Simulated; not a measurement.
# Na4F4, PBE: a self-consistent calculation at fixed positions

Program: an electronic-structure code (development build), plane waves with its own PAW datasets. The cell is a slab in vacuum. It was generated, and needn't be a real material.

## Input

Lengths are in Å, energies in eV and positions fractional. Keys for the starting density, mixing and convergence are left out.

```yaml
crystal:
  lattice:
    - [3.157518, 0.0, 0.0]
    - [1.503355, 2.820095, 0.0]
    - [0.0, 0.0, 24.17820412]
  atoms:
    - { symbol: Na, position: [0.102333, 0.090106, 0.30390301] }
    - { symbol: Na, position: [0.409138, 0.357041, 0.40668186] }
    - { symbol: Na, position: [0.764389, 0.652304, 0.52006654] }
    - { symbol: Na, position: [0.150634, 0.957397, 0.62627384] }
    - { symbol: F, position: [0.779767, 0.669213, 0.36029448] }
    - { symbol: F, position: [0.036109, 0.04918, 0.47281095] }
    - { symbol: F, position: [0.487716, 0.268335, 0.57949024] }
    - { symbol: F, position: [0.847811, 0.568444, 0.69609699] }
kpoints:
  mp_grid: { grid: [6, 6, 1], shift: [0.5, 0.5, 0.0] }
magnetization:
  spin_polarized: false
scf:
  occupations: { method: fermi_dirac }
hamiltonian:
  pseudopotentials: { kind: paw }
  xc: pbe
basis:
  ecutwfc: 420
efield:
  axis: 3
  dipole_correction: true
```

## Result

- Free energy: -9185.0689 eV per cell, -1148.1336 eV per atom (its zero depends on the PAW datasets)
- Energy extrapolated to zero smearing: -9185.0018 eV per cell
- Valence electrons: 64
- k-points at the start of the run: 18
- Spin: not polarised

Electrons near each atom are the smooth valence density's integral over a sphere (radii in Å: Na 1.40, F 0.96). The spheres may overlap, only waves up to 11 Å⁻¹ are summed, and the values aren't ionic charges.

| Atom | Electrons |
|---|---|
| Na 1 | 8.41 |
| Na 2 | 8.58 |
| Na 3 | 8.64 |
| Na 4 | 8.52 |
| F 5 | 6.75 |
| F 6 | 6.73 |
| F 7 | 6.75 |
| F 8 | 6.46 |

Long-wave Fourier components of the smooth valence density, as its integral over the cell times exp(-iG·r), in electrons:

| h k l | d, Å | Re | Im |
|---|---|---|---|
| 0 0 1 | 24.178 | -45.3 | -2.44 |
| 0 0 2 | 12.089 | 8.49 | 1.57 |
| 0 0 3 | 8.059 | 12.2 | 1.59 |
| 0 0 4 | 6.045 | -7.21 | -3.55 |
| 0 0 5 | 4.836 | -4.46 | 2.62 |
| 0 0 6 | 4.030 | 5.18 | -0.18 |
| 0 0 7 | 3.454 | 0.73 | -1.15 |
| 0 0 8 | 3.022 | 0.66 | 0.14 |
| 0 1 0 | 2.820 | 1.08 | -1.64 |
| 0 1 1 | 2.801 | -4.51 | -1.03 |
| 0 1 -1 | 2.801 | 3.75 | 4.03 |
| 1 0 0 | 2.786 | 7.95 | 1.73 |
| 1 0 1 | 2.768 | -5.10 | -2.20 |
| 1 0 -1 | 2.768 | 0.11 | -1.27 |

This state isn't known to be the ground state.
